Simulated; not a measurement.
# Au2F6Rb2Sb2, a composed functional: a self-consistent calculation at fixed positions

Program: an electronic-structure code (development build), plane waves with its own PAW datasets. The cell is a known structure type with other elements put in, then strained and with its atoms displaced. It was generated, and needn't be a real material.

## Input

Lengths are in Å, energies in eV and positions fractional. Keys for the starting density, mixing and convergence are left out.

```yaml
crystal:
  lattice:
    - [7.544061, -0.013584, 0.119519]
    - [-1.035581, 4.200248, 0.075532]
    - [-2.842554, -2.165872, 7.692562]
  atoms:
    - { symbol: Au, position: [0.774743, 0.470679, 0.058972] }
    - { symbol: Au, position: [0.224524, 0.589064, 0.95097] }
    - { symbol: F, position: [0.404655, 0.386124, 0.336479] }
    - { symbol: F, position: [0.541407, 0.66278, 0.678755] }
    - { symbol: Rb, position: [0.706743, 0.14744, 0.358232] }
    - { symbol: Rb, position: [0.288667, 0.989644, 0.656016] }
    - { symbol: Sb, position: [0.153161, 0.262135, 0.230394] }
    - { symbol: Sb, position: [0.829285, 0.701803, 0.787198] }
    - { symbol: F, position: [0.143445, 0.333027, 0.438766] }
    - { symbol: F, position: [0.903925, 0.744809, 0.575912] }
    - { symbol: F, position: [0.227174, 0.791679, 0.303665] }
    - { symbol: F, position: [0.767369, 0.226115, 0.70639] }
kpoints:
  mp_grid: { grid: [3, 5, 3], shift: [0.5, 0.0, 0.0] }
magnetization:
  spin_polarized: false
scf:
  occupations: { method: gaussian, width: 0.0576 }
  lower_state_search: "off"
hamiltonian:
  pseudopotentials: { kind: paw }
  xc: { exchange: r2scan, correlation: pbe }
basis:
  ecutwfc: 500
```

## Result

- Free energy: -50737.4587 eV per cell, -4228.1216 eV per atom (its zero depends on the PAW datasets)
- Energy extrapolated to zero smearing: -50737.4587 eV per cell
- Valence electrons: 128
- k-points at the start of the run: 23
- Spin: not polarised

Electrons near each atom are the smooth valence density's integral over a sphere (radii in Å: Au 1.40, F 0.96, Rb 1.40, Sb 1.40). The spheres may overlap, only waves up to 11 Å⁻¹ are summed, and the values aren't ionic charges.

| Atom | Electrons |
|---|---|
| Au 1 | 17.83 |
| Au 2 | 17.79 |
| F 3 | 6.93 |
| F 4 | 6.76 |
| Rb 5 | 7.49 |
| Rb 6 | 7.51 |
| Sb 7 | 14.08 |
| Sb 8 | 13.14 |
| F 9 | 6.89 |
| F 10 | 6.76 |
| F 11 | 6.76 |
| F 12 | 6.79 |

Long-wave Fourier components of the smooth valence density, as its integral over the cell times exp(-iG·r), in electrons:

| h k l | d, Å | Re | Im |
|---|---|---|---|
| 0 0 1 | 7.782 | 6.10 | 0.20 |
| 1 0 0 | 6.798 | 14.7 | -2.83 |
| 1 0 -1 | 6.443 | 26.0 | 5.34 |
| 1 0 1 | 4.376 | -14.0 | 1.81 |
| 1 0 -2 | 4.097 | -14.2 | -0.51 |
| 1 -1 0 | 4.091 | -1.13 | -3.79 |
| 0 1 0 | 4.067 | -30.0 | 2.49 |
| 0 1 -1 | 4.041 | 4.00 | 4.73 |
| 0 0 2 | 3.891 | -8.97 | 1.49 |
| 1 -1 1 | 3.662 | -5.34 | -3.69 |
| 2 0 -1 | 3.653 | -2.37 | -2.80 |
| 1 -1 -1 | 3.582 | -19.8 | -2.79 |
| 2 0 0 | 3.399 | -44.7 | 0.65 |
| 1 1 -1 | 3.312 | 5.64 | -2.71 |

This state isn't known to be the ground state.
